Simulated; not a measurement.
# Sb2Rh2Mn2, a composed functional: a self-consistent calculation at fixed positions

Program: an electronic-structure code (development build), plane waves with its own PAW datasets. The cell is strained, with displaced atoms. It was generated, and needn't be a real material.

## Input

Lengths are in Å, energies in eV and positions fractional. Keys for the starting density, mixing and convergence are left out.

```yaml
crystal:
  lattice:
    - [-2.985217, -0.00706, 2.943877]
    - [3.123974, 0.05133, 3.082634]
    - [0.05839, 6.433158, 0.04427]
  atoms:
    - { symbol: Sb, position: [0.953344, 0.994863, 0.009144] }
    - { symbol: Sb, position: [0.538301, 0.440816, 0.509221] }
    - { symbol: Rh, position: [0.97232, 0.499641, 0.262294] }
    - { symbol: Rh, position: [0.45619, 0.051594, 0.724563] }
    - { symbol: Mn, position: [0.981815, 0.007942, 0.541675] }
    - { symbol: Mn, position: [0.513156, 0.552308, 0.010157] }
kpoints:
  mp_grid: { grid: [4, 4, 3], shift: [0.5, 0.0, 0.5] }
magnetization:
  spin_polarized: false
scf:
  occupations: { method: fermi_dirac }
  lower_state_search: "off"
hamiltonian:
  pseudopotentials: { kind: paw }
  xc: { exchange: { rpw86: 0.2, pbe: 0.8 }, correlation: lda }
basis:
  ecutwfc: 420
```

## Result

- Free energy: -33886.1712 eV per cell, -5647.6952 eV per atom (its zero depends on the PAW datasets)
- Energy extrapolated to zero smearing: -33885.9385 eV per cell
- Valence electrons: 94
- k-points at the start of the run: 24
- Spin: not polarised

Electrons near each atom are the smooth valence density's integral over a sphere (radii in Å: Sb 1.40, Rh 1.40, Mn 1.40). The spheres may overlap, only waves up to 11 Å⁻¹ are summed, and the values aren't ionic charges.

| Atom | Electrons |
|---|---|
| Sb 1 | 13.20 |
| Sb 2 | 13.58 |
| Rh 3 | 16.43 |
| Rh 4 | 16.74 |
| Mn 5 | 14.52 |
| Mn 6 | 14.27 |

Long-wave Fourier components of the smooth valence density, as its integral over the cell times exp(-iG·r), in electrons:

| h k l | d, Å | Re | Im |
|---|---|---|---|
| 0 0 1 | 6.432 | -3.18 | 2.51 |
| 0 1 0 | 4.388 | 0.71 | -4.74 |
| 1 0 0 | 4.192 | 0.12 | 6.99 |
| 0 1 1 | 3.664 | 1.30 | 35.6 |
| 0 1 -1 | 3.586 | -7.78 | -17.3 |
| 1 0 -1 | 3.517 | -7.13 | 21.4 |
| 1 0 1 | 3.507 | 3.06 | -20.2 |
| 0 0 2 | 3.216 | 16.8 | -10.9 |
| 1 -1 0 | 3.052 | 16.9 | -6.59 |
| 1 1 0 | 3.011 | 15.9 | -0.92 |
| 1 -1 -1 | 2.777 | -0.50 | 5.21 |
| 1 1 1 | 2.741 | -1.17 | -1.03 |
| 1 -1 1 | 2.738 | 7.41 | 12.2 |
| 1 1 -1 | 2.713 | 4.08 | -4.86 |

This state isn't known to be the ground state.
